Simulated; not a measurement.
# HfLi2F6, a composed functional: a self-consistent calculation at fixed positions

Program: an electronic-structure code (development build), plane waves with its own PAW datasets. The cell is a slab in vacuum. It was generated, and needn't be a real material.

## Input

Lengths are in Å, energies in eV and positions fractional. Keys for the starting density, mixing and convergence are left out.

```yaml
crystal:
  lattice:
    - [4.552568, 0.0, 0.0]
    - [-0.188888, 5.031433, 0.0]
    - [0.0, 0.0, 20.1394921]
  atoms:
    - { symbol: Hf, position: [0.022963, 0.097171, 0.42739054] }
    - { symbol: Li, position: [0.463153, 0.554353, 0.5018065] }
    - { symbol: Li, position: [0.471404, 0.014485, 0.57794368] }
    - { symbol: F, position: [0.254294, 0.179155, 0.50549061] }
    - { symbol: F, position: [0.224233, 0.717145, 0.43021939] }
    - { symbol: F, position: [0.198981, 0.705545, 0.57035645] }
    - { symbol: F, position: [0.760097, 0.895414, 0.49788261] }
    - { symbol: F, position: [0.727807, 0.363369, 0.42205632] }
    - { symbol: F, position: [0.70165, 0.403428, 0.56395049] }
kpoints:
  mp_grid: { grid: [4, 4, 1], shift: [0.0, 0.0, 0.0] }
magnetization:
  spin_polarized: false
scf:
  occupations: { method: gaussian, width: 0.0332 }
  lower_state_search: "off"
hamiltonian:
  pseudopotentials: { kind: paw }
  xc:
    exchange: { pbe: { weight: 1.0, kappa: 0.705, mu: 0.1692 } }
    correlation: pbe
efield:
  axis: 3
  dipole_correction: true
basis:
  ecutwfc: 420
```

## Result

- Free energy: -20880.5645 eV per cell, -2320.0627 eV per atom (its zero depends on the PAW datasets)
- Energy extrapolated to zero smearing: -20880.5602 eV per cell
- Valence electrons: 74
- k-points at the start of the run: 10
- Spin: not polarised

Electrons near each atom are the smooth valence density's integral over a sphere (radii in Å: Hf 1.40, Li 1.40, F 0.96). The spheres may overlap, only waves up to 11 Å⁻¹ are summed, and the values aren't ionic charges.

| Atom | Electrons |
|---|---|
| Hf 1 | 24.11 |
| Li 2 | 3.55 |
| Li 3 | 2.90 |
| F 4 | 6.71 |
| F 5 | 6.67 |
| F 6 | 6.60 |
| F 7 | 6.65 |
| F 8 | 6.72 |
| F 9 | 6.60 |

Long-wave Fourier components of the smooth valence density, as its integral over the cell times exp(-iG·r), in electrons:

| h k l | d, Å | Re | Im |
|---|---|---|---|
| 0 0 1 | 20.140 | -67.7 | -10.1 |
| 0 0 2 | 10.070 | 50.6 | 17.3 |
| 0 0 3 | 6.713 | -27.4 | -19.9 |
| 0 0 4 | 5.035 | 3.82 | 17.5 |
| 0 1 0 | 5.031 | 12.7 | -9.51 |
| 0 1 1 | 4.881 | -17.7 | 1.44 |
| 0 1 -1 | 4.881 | -5.93 | 15.6 |
| 1 0 0 | 4.549 | 16.9 | -3.83 |
| 0 1 2 | 4.501 | 19.5 | 6.74 |
| 0 1 -2 | 4.501 | -0.68 | -18.3 |
| 1 0 1 | 4.438 | -15.2 | -6.40 |
| 1 0 -1 | 4.438 | -14.6 | 13.4 |
| 1 0 2 | 4.146 | 10.1 | 14.8 |
| 1 0 -2 | 4.146 | 8.70 | -19.9 |

This state isn't known to be the ground state.
